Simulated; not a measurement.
# K4Sb4S8, PBE: a self-consistent calculation at fixed positions

Program: an electronic-structure code (development build), plane waves with its own PAW datasets. The cell is a known structure type with other elements put in, then strained and with its atoms displaced. It was generated, and needn't be a real material.

## Input

Lengths are in Å, energies in eV and positions fractional. Keys for the starting density, mixing and convergence are left out.

```yaml
crystal:
  lattice:
    - [11.773227, 0.044838, -0.009569]
    - [-0.974285, 6.0732, 0.082146]
    - [-0.988675, -1.512781, 5.785846]
  atoms:
    - { symbol: K, position: [0.426609, 0.077134, 0.286964] }
    - { symbol: K, position: [0.588081, 0.891955, 0.712819] }
    - { symbol: Sb, position: [0.679281, 0.607259, 0.190825] }
    - { symbol: Sb, position: [0.335933, 0.405909, 0.839579] }
    - { symbol: K, position: [0.160241, 0.58938, 0.333279] }
    - { symbol: K, position: [0.843088, 0.375751, 0.68758] }
    - { symbol: Sb, position: [0.935994, 0.011894, 0.242212] }
    - { symbol: Sb, position: [0.085334, 0.97422, 0.779993] }
    - { symbol: S, position: [0.860358, 0.635224, 0.240797] }
    - { symbol: S, position: [0.116827, 0.373468, 0.763674] }
    - { symbol: S, position: [0.156156, 0.053182, 0.238318] }
    - { symbol: S, position: [0.87489, 0.029091, 0.821706] }
    - { symbol: S, position: [0.671275, 0.962726, 0.20299] }
    - { symbol: S, position: [0.326435, 0.999706, 0.736048] }
    - { symbol: S, position: [0.403124, 0.577075, 0.201914] }
    - { symbol: S, position: [0.617992, 0.401892, 0.801565] }
kpoints:
  mp_grid: { grid: [2, 3, 3], shift: [0.5, 0.0, 0.5] }
magnetization:
  spin_polarized: false
scf:
  occupations: { method: fermi_dirac, width: 0.0314 }
  lower_state_search: "off"
hamiltonian:
  pseudopotentials: { kind: paw }
  xc: pbe
basis:
  ecutwfc: 420
```

## Result

- Free energy: -39312.2742 eV per cell, -2457.0171 eV per atom (its zero depends on the PAW datasets)
- Energy extrapolated to zero smearing: -39312.2737 eV per cell
- Valence electrons: 144
- k-points at the start of the run: 9
- Spin: not polarised

Electrons near each atom are the smooth valence density's integral over a sphere (radii in Å: K 1.40, Sb 1.40, S 1.32). The spheres may overlap, only waves up to 11 Å⁻¹ are summed, and the values aren't ionic charges.

| Atom | Electrons |
|---|---|
| K 1 | 7.86 |
| K 2 | 7.88 |
| Sb 3 | 13.69 |
| Sb 4 | 13.29 |
| K 5 | 7.86 |
| K 6 | 7.97 |
| Sb 7 | 13.07 |
| Sb 8 | 12.97 |
| S 9 | 5.75 |
| S 10 | 5.37 |
| S 11 | 5.24 |
| S 12 | 5.35 |
| S 13 | 5.51 |
| S 14 | 5.31 |
| S 15 | 5.50 |
| S 16 | 5.37 |

Long-wave Fourier components of the smooth valence density, as the integral over the cell of the density times exp(-iG·r), in electrons:

| h k l | d, Å | Re | Im |
|---|---|---|---|
| 1 0 0 | 11.387 | 7.00 | -0.02 |
| 0 1 0 | 5.901 | 9.49 | 0.07 |
| 0 0 1 | 5.805 | 11.5 | -1.07 |
| 1 -1 0 | 5.716 | 29.7 | 1.35 |
| 2 0 0 | 5.694 | -3.12 | -1.32 |
| 1 0 -1 | 5.659 | -19.1 | 0.47 |
| 1 1 0 | 4.864 | 6.36 | -3.66 |
| 1 0 1 | 4.792 | 10.4 | 1.42 |
| 0 1 -1 | 4.745 | -24.2 | -1.12 |
| 2 -1 0 | 4.569 | 8.90 | -0.20 |
| 2 0 -1 | 4.555 | -6.11 | 1.18 |
| 1 1 -1 | 4.394 | 4.47 | -2.91 |
| 1 -1 1 | 4.366 | 17.1 | -4.07 |
| 1 -1 -1 | 3.832 | 20.7 | 6.00 |

This state isn't known to be the ground state.
